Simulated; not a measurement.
# Y2O4Cu2, r2SCAN +U with spin-orbit coupling: a self-consistent calculation at fixed positions

Program: an electronic-structure code (development build), plane waves with its own PAW datasets. The cell matches entry 1531596 of the Crystallography Open Database, at 0.986 times its volume per atom.

## Input

Lengths are in Å, energies in eV and positions fractional. Keys for the starting density, mixing and convergence are left out.

```yaml
crystal:
  lattice:
    - [1.76116, 3.050415, 0.0]
    - [-1.76116, 3.050415, 0.0]
    - [0.0, 0.0, 11.350218]
  atoms:
    - { symbol: "Y", position: [0.0, 0.0, 0.0] }
    - { symbol: "Y", position: [0.0, 0.0, 0.5] }
    - { symbol: O, position: [0.3333, 0.3334, 0.0905] }
    - { symbol: O, position: [0.6666, 0.6667, 0.5905] }
    - { symbol: O, position: [0.3333, 0.3334, 0.4095] }
    - { symbol: O, position: [0.6667, 0.6667, 0.9095] }
    - { symbol: Cu, position: [0.3333, 0.3334, 0.25], spin: 1, spin_axis: [0.0, 0.0, 1.0] }
    - { symbol: Cu, position: [0.6666, 0.6667, 0.75], spin: 1, spin_axis: [0.0, 0.0, 1.0] }
kpoints:
  mp_grid: { grid: [6, 6, 2], shift: [0.0, 0.0, 0.0] }
magnetization:
  noncollinear: true
  spin_orbit: true
scf:
  occupations: { method: gaussian, width: 0.1187 }
hamiltonian:
  pseudopotentials: { kind: paw_fr }
  xc: r2scan
  hubbard:
    projectors: all-electron-ortho-atomic
    sites: [{ species: Cu, l: d, u_eff: 4.79 }]
basis:
  ecutwfc: 500
```

## Result

- Free energy: -23252.4500 eV per cell, -2906.5563 eV per atom (its zero depends on the PAW datasets)
- Energy extrapolated to zero smearing: -23252.4500 eV per cell
- Valence electrons: 84
- k-points at the start of the run: 72
- Spin: spinor wavefunctions, with every site's spin moment under 0.01 μB

Electrons near each atom are the smooth valence density's integral over a sphere (radii in Å: Y 1.40, O 0.95, Cu 1.40). The spheres may overlap, only waves up to 11 Å⁻¹ are summed, and the values aren't ionic charges.

| Atom | Electrons |
|---|---|
| Y 1 | 9.01 |
| Y 2 | 9.01 |
| O 3 | 5.79 |
| O 4 | 5.79 |
| O 5 | 5.79 |
| O 6 | 5.79 |
| Cu 7 | 19.14 |
| Cu 8 | 19.14 |

Eigenvalues of the Hubbard occupation matrices (spin and orbital together):

- Cu 7 3d: 0.88 0.88 1.00 1.00 1.00 1.00 1.00 1.00 1.00 1.00
- Cu 8 3d: 0.88 0.88 1.00 1.00 1.00 1.00 1.00 1.00 1.00 1.00

Long-wave Fourier components of the smooth valence density, as its integral over the cell times exp(-iG·r), in electrons:

| h k l | d, Å | Re | Im |
|---|---|---|---|
| 0 0 2 | 5.675 | -8.42 | 0.00 |
| 0 1 0 | 3.050 | -13.3 | 0.01 |
| 1 0 0 | 3.050 | -13.3 | -0.01 |
| 1 1 0 | 3.050 | -13.3 | 0.00 |
| 0 1 1 | 2.946 | -33.4 | 0.01 |
| 0 1 -1 | 2.946 | 33.4 | -0.01 |
| 1 0 1 | 2.946 | -33.4 | -0.01 |
| 1 0 -1 | 2.946 | 33.4 | 0.01 |
| 1 1 1 | 2.946 | 33.4 | 0.00 |
| 1 1 -1 | 2.946 | -33.4 | 0.00 |
| 0 0 4 | 2.838 | 27.2 | 0.00 |
| 0 1 2 | 2.687 | 19.5 | 0.00 |
| 0 1 -2 | 2.687 | 19.5 | 0.00 |
| 1 0 2 | 2.687 | 19.5 | 0.01 |

This state isn't known to be the ground state.
